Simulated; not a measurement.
# Ni5Ho, a composed functional: a self-consistent calculation at fixed positions

Program: an electronic-structure code (development build), plane waves with its own PAW datasets. The cell is a known structure type with other elements put in, at an estimated volume. It was generated, and needn't be a real material.

## Input

Lengths are in Å, energies in eV and positions fractional. Keys for the starting density, mixing and convergence are left out.

```yaml
crystal:
  lattice:
    - [2.3783, 4.119332, 0.0]
    - [-2.3783, 4.119332, 0.0]
    - [0.0, 0.0, 3.800446]
  atoms:
    - { symbol: Ni, position: [0.3333, 0.3334, 0.0], spin: 2.0 }
    - { symbol: Ni, position: [0.6666, 0.6667, 0.0], spin: -2.0 }
    - { symbol: Ho, position: [0.0, 0.0, 0.0], spin: 4.0 }
    - { symbol: Ni, position: [0.5, 0.5, 0.5], spin: -2.0 }
    - { symbol: Ni, position: [0.5, 0.0, 0.5], spin: 2.0 }
    - { symbol: Ni, position: [0.0, 0.5, 0.5], spin: -2.0 }
kpoints:
  mp_grid: { grid: [5, 5, 5], shift: [0, 0, 0] }
magnetization:
  spin_polarized: true
scf:
  occupations: { method: methfessel_paxton, width: 0.2972 }
hamiltonian:
  pseudopotentials: { kind: paw }
  xc:
    exchange: pbe
    correlation: pbe
    exx: { coeff: 0.259, omega: 0.208 }
basis:
  ecutwfc: 420
```

## Result

- Free energy: -40509.4519 eV per cell, -6751.5753 eV per atom (its zero depends on the PAW datasets)
- Energy extrapolated to zero smearing: -40509.4528 eV per cell
- Valence electrons: 111
- k-points at the start of the run: 39
- Spin: collinear
- Total spin moment of the cell: about 1.5 μB

Electrons near each atom are the smooth valence density's integral over a sphere (radii in Å: Ni 1.38, Ho 1.40). The spheres may overlap, only waves up to 11 Å⁻¹ are summed, and the values aren't ionic charges. The spin moments are the program's own, from other spheres that don't overlap.

| Atom | Electrons | Spin moment, μB |
|---|---|---|
| Ni 1 | 18.16 | -0.46 |
| Ni 2 | 18.16 | -0.46 |
| Ho 3 | 18.92 | 4.14 |
| Ni 4 | 18.08 | -0.79 |
| Ni 5 | 18.03 | -0.90 |
| Ni 6 | 18.11 | -0.63 |

Long-wave Fourier components of the smooth valence density, as its integral over the cell times exp(-iG·r), in electrons:

| h k l | d, Å | Re | Im |
|---|---|---|---|
| 0 1 0 | 4.119 | -14.8 | 0.00 |
| 1 0 0 | 4.119 | -14.8 | 0.00 |
| 1 1 0 | 4.119 | -14.8 | 0.00 |
| 0 0 1 | 3.800 | 0.57 | 0.00 |
| 0 1 1 | 2.793 | 12.7 | 0.00 |
| 0 1 -1 | 2.793 | 12.7 | 0.00 |
| 1 0 1 | 2.793 | 12.6 | 0.00 |
| 1 0 -1 | 2.793 | 12.6 | 0.00 |
| 1 1 1 | 2.793 | 12.7 | 0.00 |
| 1 1 -1 | 2.793 | 12.7 | 0.00 |
| 1 -1 0 | 2.378 | 22.9 | 0.02 |
| 1 2 0 | 2.378 | 23.0 | -0.01 |
| 2 1 0 | 2.378 | 23.0 | 0.01 |
| 0 2 0 | 2.060 | 30.9 | 0.01 |

This state isn't known to be the ground state. An open f shell has many self-consistent states, and a run often ends in a higher one.
